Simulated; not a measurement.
# Ir4Ca2, a composed functional: a self-consistent calculation at fixed positions

Program: an electronic-structure code (development build), plane waves with its own PAW datasets. The cell is a known structure type with other elements put in, at an estimated volume. It was generated, and needn't be a real material.

## Input

Lengths are in Å, energies in eV and positions fractional. Keys for the starting density, mixing and convergence are left out.

```yaml
crystal:
  lattice:
    - [0.0, 3.681625, 3.681625]
    - [3.681625, 0.0, 3.681625]
    - [3.681625, 3.681625, 0.0]
  atoms:
    - { symbol: Ir, position: [0.625, 0.625, 0.625] }
    - { symbol: Ir, position: [0.125, 0.625, 0.625] }
    - { symbol: Ir, position: [0.625, 0.625, 0.125] }
    - { symbol: Ir, position: [0.625, 0.125, 0.625] }
    - { symbol: Ca, position: [0.0, 0.0, 0.0] }
    - { symbol: Ca, position: [0.25, 0.25, 0.25] }
kpoints:
  mp_grid: { grid: [4, 4, 4], shift: [0.0, 0.0, 0.0] }
magnetization:
  spin_polarized: false
scf:
  occupations: { method: fermi_dirac }
  lower_state_search: "off"
hamiltonian:
  pseudopotentials: { kind: paw }
  xc: { exchange: r2scan, correlation: pbesol }
basis:
  ecutwfc: 500
```

## Result

- Free energy: -51500.5623 eV per cell, -8583.4270 eV per atom (its zero depends on the PAW datasets)
- Energy extrapolated to zero smearing: -51500.4896 eV per cell
- Valence electrons: 88
- k-points at the start of the run: 8
- Spin: not polarised

Electrons near each atom are the smooth valence density's integral over a sphere (radii in Å: Ir 1.40, Ca 1.40). The spheres may overlap, only waves up to 11 Å⁻¹ are summed, and the values aren't ionic charges.

| Atom | Electrons |
|---|---|
| Ir 1 | 16.33 |
| Ir 2 | 16.33 |
| Ir 3 | 16.33 |
| Ir 4 | 16.33 |
| Ca 5 | 8.70 |
| Ca 6 | 8.70 |

Long-wave Fourier components of the smooth valence density, as its integral over the cell times exp(-iG·r), in electrons:

| h k l | d, Å | Re | Im |
|---|---|---|---|
| 0 0 1 | 4.251 | -11.0 | 11.0 |
| 0 1 0 | 4.251 | -11.0 | 11.0 |
| 1 0 0 | 4.251 | -11.0 | 11.0 |
| 1 1 1 | 4.251 | -11.0 | -11.0 |
| 0 1 -1 | 2.603 | 9.65 | 0.00 |
| 1 0 -1 | 2.603 | 9.65 | 0.00 |
| 1 1 2 | 2.603 | 9.65 | 0.00 |
| 1 2 1 | 2.603 | 9.65 | 0.00 |
| 1 -1 0 | 2.603 | 9.65 | 0.00 |
| 2 1 1 | 2.603 | 9.65 | 0.00 |
| 0 1 2 | 2.220 | 13.8 | 13.8 |
| 0 2 1 | 2.220 | 13.8 | 13.8 |
| 1 0 2 | 2.220 | 13.8 | 13.8 |
| 1 1 -1 | 2.220 | 13.8 | -13.8 |

This state isn't known to be the ground state.
